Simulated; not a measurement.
# Yb2P4As, PBE: a self-consistent calculation at fixed positions

Program: an electronic-structure code (development build), plane waves with its own PAW datasets. The cell is a crystal's, with a point defect. It was generated, and needn't be a real material.

## Input

Lengths are in Å, energies in eV and positions fractional. Keys for the starting density, mixing and convergence are left out.

```yaml
crystal:
  lattice:
    - [2.352353, 3.653676, 0.07474]
    - [-2.491119, 3.733793, -0.044068]
    - [0.192029, 0.028622, 7.999292]
  atoms:
    - { symbol: Yb, position: [0.995913, 0.000789, 0.252329] }
    - { symbol: Yb, position: [0.987865, 0.002359, 0.752555] }
    - { symbol: P, position: [0.351408, 0.294278, 0.034344] }
    - { symbol: P, position: [0.643631, 0.673396, 0.54615] }
    - { symbol: P, position: [0.314337, 0.345904, 0.462631] }
    - { symbol: P, position: [0.664979, 0.632959, 0.952184] }
    - { symbol: As, position: [0.716277, 0.617263, 0.204048] }
kpoints:
  mp_grid: { grid: [5, 5, 3], shift: [0.5, 0.0, 0.5] }
magnetization:
  spin_polarized: false
scf:
  occupations: { method: fermi_dirac, width: 0.084 }
  lower_state_search: "off"
hamiltonian:
  pseudopotentials: { kind: paw }
  xc: pbe
total_charge: 1
basis:
  ecutwfc: 420
```

## Result

- Free energy: -35479.6953 eV per cell, -5068.5279 eV per atom (its zero depends on the PAW datasets)
- Energy extrapolated to zero smearing: -35479.6063 eV per cell
- Valence electrons: 82
- k-points at the start of the run: 38
- Spin: not polarised

Electrons near each atom are the smooth valence density's integral over a sphere (radii in Å: Yb 1.40, P 1.39, As 1.40). The spheres may overlap, only waves up to 11 Å⁻¹ are summed, and the values aren't ionic charges.

| Atom | Electrons |
|---|---|
| Yb 1 | 22.16 |
| Yb 2 | 21.85 |
| P 3 | 4.18 |
| P 4 | 4.16 |
| P 5 | 4.12 |
| P 6 | 4.70 |
| As 7 | 14.60 |

Long-wave Fourier components of the smooth valence density, as its integral over the cell times exp(-iG·r), in electrons:

| h k l | d, Å | Re | Im |
|---|---|---|---|
| 0 0 1 | 7.992 | 4.05 | -12.9 |
| 0 1 0 | 4.114 | 23.6 | 7.12 |
| 0 0 2 | 3.996 | -38.1 | -5.12 |
| 1 0 0 | 3.982 | 29.3 | 13.2 |
| 0 1 -1 | 3.713 | -7.41 | -6.21 |
| 1 1 0 | 3.692 | 26.0 | -8.88 |
| 1 0 1 | 3.630 | 6.68 | 5.53 |
| 0 1 1 | 3.605 | 3.16 | 9.01 |
| 1 0 -1 | 3.502 | -8.32 | 1.70 |
| 1 1 1 | 3.363 | -9.08 | 2.39 |
| 1 1 -1 | 3.340 | 6.21 | -8.08 |
| 0 1 -2 | 2.920 | -32.6 | -10.2 |
| 1 0 2 | 2.886 | -27.9 | -7.70 |
| 0 1 2 | 2.816 | -24.4 | -1.01 |

This state isn't known to be the ground state.
